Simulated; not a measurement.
# Tm2Hg2, r2SCAN: a self-consistent calculation at fixed positions

Program: an electronic-structure code (development build), plane waves with its own PAW datasets. The cell is strained, with displaced atoms. It was generated, and needn't be a real material.

## Input

Lengths are in Å, energies in eV and positions fractional. Keys for the starting density, mixing and convergence are left out.

```yaml
crystal:
  lattice:
    - [3.579741, -0.000649, -3.58001]
    - [0.000148, 3.58048, 0.000797]
    - [3.575088, 0.000945, 3.575356]
  atoms:
    - { symbol: Tm, position: [0.008897, 0.494791, 0.490807] }
    - { symbol: Tm, position: [0.50557, 0.503114, 0.007232] }
    - { symbol: Hg, position: [0.993888, 0.027102, 0.000237] }
    - { symbol: Hg, position: [0.498958, 0.004419, 0.501531] }
kpoints:
  mp_grid: { grid: [4, 5, 4], shift: [0.5, 0.0, 0.0] }
magnetization:
  spin_polarized: false
scf:
  occupations: { method: fermi_dirac }
  lower_state_search: standard
hamiltonian:
  pseudopotentials: { kind: paw }
  xc: r2scan
basis:
  ecutwfc: 500
```

## Result

- Free energy: -53502.0664 eV per cell, -13375.5166 eV per atom (its zero depends on the PAW datasets)
- Energy extrapolated to zero smearing: -53501.7728 eV per cell
- Valence electrons: 86
- k-points at the start of the run: 40
- Spin: not polarised

Electrons near each atom are the smooth valence density's integral over a sphere (radii in Å: Tm 1.40, Hg 1.40). The spheres may overlap, only waves up to 11 Å⁻¹ are summed, and the values aren't ionic charges.

| Atom | Electrons |
|---|---|
| Tm 1 | 20.91 |
| Tm 2 | 20.91 |
| Hg 3 | 18.83 |
| Hg 4 | 18.84 |

Long-wave Fourier components of the smooth valence density, as the integral over the cell of the density times exp(-iG·r), in electrons:

| h k l | d, Å | Re | Im |
|---|---|---|---|
| 1 0 0 | 5.063 | -0.03 | 0.12 |
| 0 0 1 | 5.056 | 0.01 | -1.89 |
| 0 1 0 | 3.580 | -6.22 | -3.06 |
| 1 0 -1 | 3.578 | -5.93 | 2.59 |
| 1 0 1 | 3.577 | -5.98 | 1.85 |
| 1 -1 0 | 2.924 | -0.20 | 3.26 |
| 1 1 0 | 2.923 | -0.12 | -1.85 |
| 0 1 1 | 2.922 | -0.20 | 0.77 |
| 0 1 -1 | 2.921 | -0.17 | -2.62 |
| 1 -1 -1 | 2.531 | 49.1 | 1.04 |
| 2 0 0 | 2.531 | 49.4 | -1.62 |
| 1 1 1 | 2.531 | 49.3 | -2.66 |
| 1 -1 1 | 2.531 | 49.2 | 1.14 |
| 1 1 -1 | 2.530 | 49.3 | -2.77 |

This state isn't known to be the ground state. Spin polarisation was switched off, and a magnetic state may lie much lower.
